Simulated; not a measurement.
# As4Ge4, PBE with spin-orbit coupling: a self-consistent calculation at fixed positions

Program: an electronic-structure code (development build), plane waves with its own PAW datasets. The cell is strained, with displaced atoms. It was generated, and needn't be a real material.

## Input

Lengths are in Å, energies in eV and positions fractional. Keys for the starting density, mixing and convergence are left out.

```yaml
crystal:
  lattice:
    - [-1.783394, 1.825017, 2.79106]
    - [5.728761, 1.691618, 3.117192]
    - [1.649995, 5.44436, -2.856486]
  atoms:
    - { symbol: As, position: [0.875482, 0.205237, 0.276704] }
    - { symbol: As, position: [0.446851, 0.715397, 0.272606] }
    - { symbol: As, position: [0.378481, 0.20703, 0.781915] }
    - { symbol: As, position: [0.897298, 0.699286, 0.815965] }
    - { symbol: Ge, position: [0.02811, 0.003003, 0.986956] }
    - { symbol: Ge, position: [0.472087, 0.493684, 0.008037] }
    - { symbol: Ge, position: [0.480398, 0.011619, 0.494382] }
    - { symbol: Ge, position: [0.987108, 0.463991, 0.496165] }
kpoints:
  mp_grid: { grid: [5, 3, 3], shift: [0.5, 0.5, 0.5] }
magnetization:
  noncollinear: true
  spin_orbit: true
scf:
  occupations: { method: fermi_dirac, width: 0.1204 }
hamiltonian:
  pseudopotentials: { kind: paw_fr }
  xc: pbe
basis:
  ecutwfc: 420
```

## Result

- Free energy: -36603.6030 eV per cell, -4575.4504 eV per atom (its zero depends on the PAW datasets)
- Energy extrapolated to zero smearing: -36603.5340 eV per cell
- Valence electrons: 116
- k-points at the start of the run: 23
- Spin: spinor wavefunctions, with every site's spin moment under 0.01 μB

Electrons near each atom are the smooth valence density's integral over a sphere (radii in Å: As 1.40, Ge 1.40). The spheres may overlap, only waves up to 11 Å⁻¹ are summed, and the values aren't ionic charges.

| Atom | Electrons |
|---|---|
| As 1 | 14.27 |
| As 2 | 14.03 |
| As 3 | 14.33 |
| As 4 | 14.07 |
| Ge 5 | 13.10 |
| Ge 6 | 13.05 |
| Ge 7 | 12.95 |
| Ge 8 | 12.85 |

Long-wave Fourier components of the smooth valence density, as its integral over the cell times exp(-iG·r), in electrons:

| h k l | d, Å | Re | Im |
|---|---|---|---|
| 0 1 0 | 6.544 | 0.48 | -4.44 |
| 0 0 1 | 6.189 | 3.88 | -1.44 |
| 0 1 1 | 5.125 | -0.31 | 5.92 |
| 0 1 -1 | 4.054 | -2.35 | 4.79 |
| 1 0 0 | 3.768 | -1.77 | -0.96 |
| 1 1 0 | 3.374 | -2.95 | -6.14 |
| 1 0 -1 | 3.302 | -3.37 | -6.90 |
| 0 2 0 | 3.272 | 3.00 | -18.6 |
| 0 2 1 | 3.215 | -0.05 | -3.14 |
| 1 -1 0 | 3.167 | 2.15 | -0.29 |
| 1 0 1 | 3.141 | 7.11 | 1.37 |
| 0 0 2 | 3.095 | 3.12 | 19.6 |
| 0 1 2 | 3.086 | -3.46 | 0.61 |
| 1 1 1 | 3.051 | 7.01 | -20.3 |

This state isn't known to be the ground state.
